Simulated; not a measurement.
# PdSc, a composed functional: a self-consistent calculation at fixed positions

Program: an electronic-structure code (development build), plane waves with its own PAW datasets. The cell matches entry 1523179 of the Crystallography Open Database, at 1.039 times its volume per atom.

## Input

Lengths are in Å, energies in eV and positions fractional. Keys for the starting density, mixing and convergence are left out.

```yaml
crystal:
  lattice:
    - [3.32519653, 0.0, 0.0]
    - [0.0, 3.32519653, 0.0]
    - [0.0, 0.0, 3.32519653]
  atoms:
    - { symbol: Pd, position: [0.0, 0.0, 0.0] }
    - { symbol: Sc, position: [0.5, 0.5, 0.5] }
kpoints:
  mp_grid: { grid: [5, 5, 5], shift: [0.5, 0.5, 0.5] }
magnetization:
  spin_polarized: false
scf:
  occupations: { method: fermi_dirac }
  lower_state_search: "off"
hamiltonian:
  pseudopotentials: { kind: paw }
  xc:
    exchange: { pbe: { weight: 1.0, kappa: 1.19, mu: 0.1956 } }
    correlation: pbe
basis:
  ecutwfc: 420
```

## Result

- Free energy: -9092.0788 eV per cell, -4546.0394 eV per atom (its zero depends on the PAW datasets)
- Energy extrapolated to zero smearing: -9092.0753 eV per cell
- Valence electrons: 29
- k-points at the start of the run: 10
- Spin: not polarised

Electrons near each atom are the smooth valence density's integral over a sphere (radii in Å: Pd 1.40, Sc 1.40). The spheres may overlap, only waves up to 11 Å⁻¹ are summed, and the values aren't ionic charges.

| Atom | Electrons |
|---|---|
| Pd 1 | 17.34 |
| Sc 2 | 9.54 |

Long-wave Fourier components of the smooth valence density, as its integral over the cell times exp(-iG·r), in electrons:

| h k l | d, Å | Re | Im |
|---|---|---|---|
| 0 0 1 | 3.325 | 5.77 | 0.00 |
| 0 1 0 | 3.325 | 5.77 | 0.00 |
| 1 0 0 | 3.325 | 5.77 | 0.00 |
| 0 1 1 | 2.351 | 14.1 | 0.00 |
| 0 1 -1 | 2.351 | 14.1 | 0.00 |
| 1 0 1 | 2.351 | 14.1 | 0.00 |
| 1 0 -1 | 2.351 | 14.1 | 0.00 |
| 1 1 0 | 2.351 | 14.1 | 0.00 |
| 1 -1 0 | 2.351 | 14.1 | 0.00 |
| 1 1 1 | 1.920 | 2.99 | 0.00 |
| 1 1 -1 | 1.920 | 2.99 | 0.00 |
| 1 -1 1 | 1.920 | 2.99 | 0.00 |
| 1 -1 -1 | 1.920 | 2.99 | 0.00 |
| 0 0 2 | 1.663 | 8.30 | 0.00 |

This state isn't known to be the ground state.
